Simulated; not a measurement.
# Fe3Ge, a composed functional: a self-consistent calculation at fixed positions

Program: an electronic-structure code (development build), plane waves with its own PAW datasets. The cell is a known structure type with other elements put in, then strained and with its atoms displaced. It was generated, and needn't be a real material.

## Input

Lengths are in Å, energies in eV and positions fractional. Keys for the starting density, mixing and convergence are left out.

```yaml
crystal:
  lattice:
    - [4.075356, -0.007869, 0.031175]
    - [-0.007869, 3.920012, -0.015815]
    - [0.031175, -0.015815, 4.003778]
  atoms:
    - { symbol: Fe, position: [0.00347, 0.489454, 0.503137] }
    - { symbol: Fe, position: [0.500819, 0.000312, 0.501109] }
    - { symbol: Fe, position: [0.500985, 0.49245, 0.998856] }
    - { symbol: Ge, position: [0.985004, 0.99756, 0.999036] }
kpoints:
  mp_grid: { grid: [5, 5, 5], shift: [0.5, 0.5, 0.5] }
magnetization:
  spin_polarized: false
scf:
  occupations: { method: fermi_dirac, width: 0.0869 }
  lower_state_search: "off"
hamiltonian:
  pseudopotentials: { kind: paw }
  xc:
    exchange: { pbe: { weight: 1.0, kappa: 1.265, mu: 0.2501 } }
    correlation: pbe
basis:
  ecutwfc: 420
```

## Result

- Free energy: -17798.5989 eV per cell, -4449.6497 eV per atom (its zero depends on the PAW datasets)
- Energy extrapolated to zero smearing: -17798.3915 eV per cell
- Valence electrons: 62
- k-points at the start of the run: 63
- Spin: not polarised

Electrons near each atom are the smooth valence density's integral over a sphere (radii in Å: Fe 1.40, Ge 1.40). The spheres may overlap, only waves up to 11 Å⁻¹ are summed, and the values aren't ionic charges.

| Atom | Electrons |
|---|---|
| Fe 1 | 15.25 |
| Fe 2 | 15.26 |
| Fe 3 | 15.26 |
| Ge 4 | 12.72 |

Long-wave Fourier components of the smooth valence density, as its integral over the cell times exp(-iG·r), in electrons:

| h k l | d, Å | Re | Im |
|---|---|---|---|
| 1 0 0 | 4.075 | -2.08 | 0.92 |
| 0 0 1 | 4.003 | -2.02 | 0.51 |
| 0 1 0 | 3.920 | -1.98 | -1.34 |
| 1 0 1 | 2.878 | -1.77 | 1.26 |
| 1 0 -1 | 2.834 | -1.74 | 1.01 |
| 1 -1 0 | 2.830 | -1.70 | 1.15 |
| 1 1 0 | 2.820 | -1.75 | 1.06 |
| 0 1 -1 | 2.812 | -1.73 | 0.54 |
| 0 1 1 | 2.790 | -1.68 | 0.21 |
| 1 -1 1 | 2.329 | 36.8 | -0.89 |
| 1 1 1 | 2.311 | 36.6 | 1.50 |
| 1 1 -1 | 2.300 | 36.4 | 1.76 |
| 1 -1 -1 | 2.293 | 36.4 | -0.60 |
| 2 0 0 | 2.038 | 32.8 | 0.81 |

This state isn't known to be the ground state.
